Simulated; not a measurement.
# NaNiKF11, PBE +U: a self-consistent calculation at fixed positions

Program: an electronic-structure code (development build), plane waves with its own PAW datasets. The cell is a crystal's, with a point defect. It was generated, and needn't be a real material.

## Input

Lengths are in Å, energies in eV and positions fractional. Keys for the starting density, mixing and convergence are left out.

```yaml
crystal:
  lattice:
    - [4.781754, 3.531612, -0.004289]
    - [4.788254, -3.540378, -0.006892]
    - [3.632052, -0.006015, -7.537723]
  atoms:
    - { symbol: Na, position: [0.000725, 0.012062, 0.993484], spin: 0.0 }
    - { symbol: Ni, position: [0.966329, 0.988484, 0.504985], spin: 2.0 }
    - { symbol: K, position: [0.479176, 0.505866, 0.227119], spin: 0.0 }
    - { symbol: F, position: [0.502997, 0.502408, 0.499757], spin: 0.0 }
    - { symbol: F, position: [0.344435, 0.677453, 0.002447], spin: 0.0 }
    - { symbol: F, position: [0.674185, 0.321851, 0.004573], spin: 0.0 }
    - { symbol: F, position: [0.256164, 0.226037, 0.353154], spin: 0.0 }
    - { symbol: F, position: [0.733849, 0.752224, 0.663477], spin: 0.0 }
    - { symbol: F, position: [0.225983, 0.281838, 0.909926], spin: 0.0 }
    - { symbol: F, position: [0.728947, 0.722583, 0.098644], spin: 0.0 }
    - { symbol: F, position: [0.216053, 0.793484, 0.686906], spin: 0.0 }
    - { symbol: F, position: [0.175402, 0.780584, 0.300978], spin: 0.0 }
    - { symbol: F, position: [0.785782, 0.184513, 0.320156], spin: 0.0 }
    - { symbol: F, position: [0.803517, 0.226738, 0.675328], spin: 0.0 }
kpoints:
  mp_grid: { grid: [4, 4, 3], shift: [0.0, 0.0, 0.0] }
magnetization:
  spin_polarized: true
scf:
  occupations: { method: tetrahedron }
hamiltonian:
  pseudopotentials: { kind: paw }
  xc: pbe
  hubbard:
    projectors: all-electron-ortho-atomic
    sites: [{ species: Ni, l: d, u_eff: 2.26 }]
total_charge: 1
basis:
  ecutwfc: 420
```

## Result

- Free energy: -17729.9538 eV per cell, -1266.4253 eV per atom (its zero depends on the PAW datasets)
- Valence electrons: 112
- k-points at the start of the run: 26
- Spin: collinear
- Total spin moment of the cell: about 10.0 μB

Electrons near each atom are the smooth valence density's integral over a sphere (radii in Å: Na 1.40, Ni 1.38, K 1.40, F 0.96). The spheres may overlap, only waves up to 11 Å⁻¹ are summed, and the values aren't ionic charges. The spin moments are the program's own, from other spheres that don't overlap.

| Atom | Electrons | Spin moment, μB |
|---|---|---|
| Na 1 | 8.26 | 0.00 |
| Ni 2 | 16.75 | 1.99 |
| K 3 | 8.36 | 0.19 |
| F 4 | 6.28 | 0.90 |
| F 5 | 6.38 | 0.75 |
| F 6 | 6.37 | 0.75 |
| F 7 | 6.44 | 0.57 |
| F 8 | 6.39 | 0.64 |
| F 9 | 6.29 | 0.84 |
| F 10 | 6.42 | 0.66 |
| F 11 | 6.35 | 0.70 |
| F 12 | 6.49 | 0.50 |
| F 13 | 6.50 | 0.47 |
| F 14 | 6.38 | 0.66 |

Eigenvalues of the Hubbard occupation matrices (spin up; spin down):

- Ni 2 3d: 1.00 1.00 1.00 1.00 1.00; 0.29 0.34 0.41 0.97 0.98

Long-wave Fourier components of the smooth valence density, as its integral over the cell times exp(-iG·r), in electrons:

| h k l | d, Å | Re | Im |
|---|---|---|---|
| 0 0 1 | 7.534 | -7.63 | -7.51 |
| 0 1 0 | 5.470 | 9.48 | 1.23 |
| 1 0 0 | 5.463 | 10.2 | 3.20 |
| 0 1 1 | 5.157 | -16.0 | 5.69 |
| 1 0 1 | 5.147 | -15.0 | 3.58 |
| 1 1 1 | 4.731 | -9.59 | -12.8 |
| 1 1 0 | 4.308 | 46.3 | 1.83 |
| 0 1 -1 | 3.938 | -9.83 | -5.61 |
| 1 0 -1 | 3.937 | -6.80 | -10.3 |
| 0 0 2 | 3.767 | 17.2 | -3.20 |
| 1 1 2 | 3.760 | 12.6 | -2.89 |
| 0 1 2 | 3.603 | 32.0 | -0.14 |
| 1 0 2 | 3.598 | 30.8 | 7.31 |
| 1 -1 0 | 3.536 | 29.1 | 4.99 |

This state isn't known to be the ground state.
